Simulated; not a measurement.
# TiO3Eu, a composed functional: a self-consistent calculation at fixed positions

Program: an electronic-structure code (development build), plane waves with its own PAW datasets. The cell is a slab in vacuum. It was generated, and needn't be a real material.

## Input

Lengths are in Å, energies in eV and positions fractional. Keys for the starting density, mixing and convergence are left out.

```yaml
crystal:
  lattice:
    - [3.884158, 0.0, 0.0]
    - [-0.112234, -3.817998, 0.0]
    - [0.0, 0.0, 13.077803]
  atoms:
    - { symbol: Ti, position: [0.485091, 0.522332, 0.217342] }
    - { symbol: O, position: [0.969351, 0.496471, 0.222246] }
    - { symbol: O, position: [0.487334, 0.505979, 0.075705] }
    - { symbol: O, position: [0.45531, 0.010031, 0.214196] }
    - { symbol: Eu, position: [0.018797, 0.007167, 0.076055] }
kpoints:
  mp_grid: { grid: [5, 5, 1], shift: [0.0, 0.5, 0.0] }
magnetization:
  spin_polarized: false
scf:
  occupations: { method: methfessel_paxton, width: 0.0368 }
  lower_state_search: "off"
hamiltonian:
  pseudopotentials: { kind: paw }
  xc: { exchange: { rpbe: 0.67, b88: 0.33 }, correlation: pbe }
basis:
  ecutwfc: 420
```

## Result

- Free energy: -12993.7622 eV per cell, -2598.7524 eV per atom (its zero depends on the PAW datasets)
- Energy extrapolated to zero smearing: -12993.7612 eV per cell
- Valence electrons: 47
- k-points at the start of the run: 13
- Spin: not polarised

Electrons near each atom are the smooth valence density's integral over a sphere (radii in Å: Ti 1.40, O 0.95, Eu 1.40). The spheres may overlap, only waves up to 11 Å⁻¹ are summed, and the values aren't ionic charges.

| Atom | Electrons |
|---|---|
| Ti 1 | 12.13 |
| O 2 | 5.71 |
| O 3 | 5.66 |
| O 4 | 5.75 |
| Eu 5 | 14.72 |

Long-wave Fourier components of the smooth valence density, as its integral over the cell times exp(-iG·r), in electrons:

| h k l | d, Å | Re | Im |
|---|---|---|---|
| 0 0 1 | 13.078 | 24.5 | -33.2 |
| 0 0 2 | 6.539 | -8.48 | -25.3 |
| 0 0 3 | 4.359 | -8.87 | -1.55 |
| 1 0 0 | 3.882 | -1.82 | -3.01 |
| 0 1 0 | 3.818 | -1.86 | 0.42 |
| 1 0 1 | 3.722 | 1.54 | 3.04 |
| 1 0 -1 | 3.722 | 5.48 | -6.77 |
| 0 1 1 | 3.665 | 4.55 | 4.91 |
| 0 1 -1 | 3.665 | 3.43 | -5.14 |
| 1 0 2 | 3.338 | 8.03 | -1.06 |
| 1 0 -2 | 3.338 | 11.9 | 1.15 |
| 0 1 2 | 3.297 | 10.3 | -2.77 |
| 0 1 -2 | 3.297 | 10.3 | 1.22 |
| 0 0 4 | 3.269 | 6.83 | -1.96 |

This state isn't known to be the ground state.
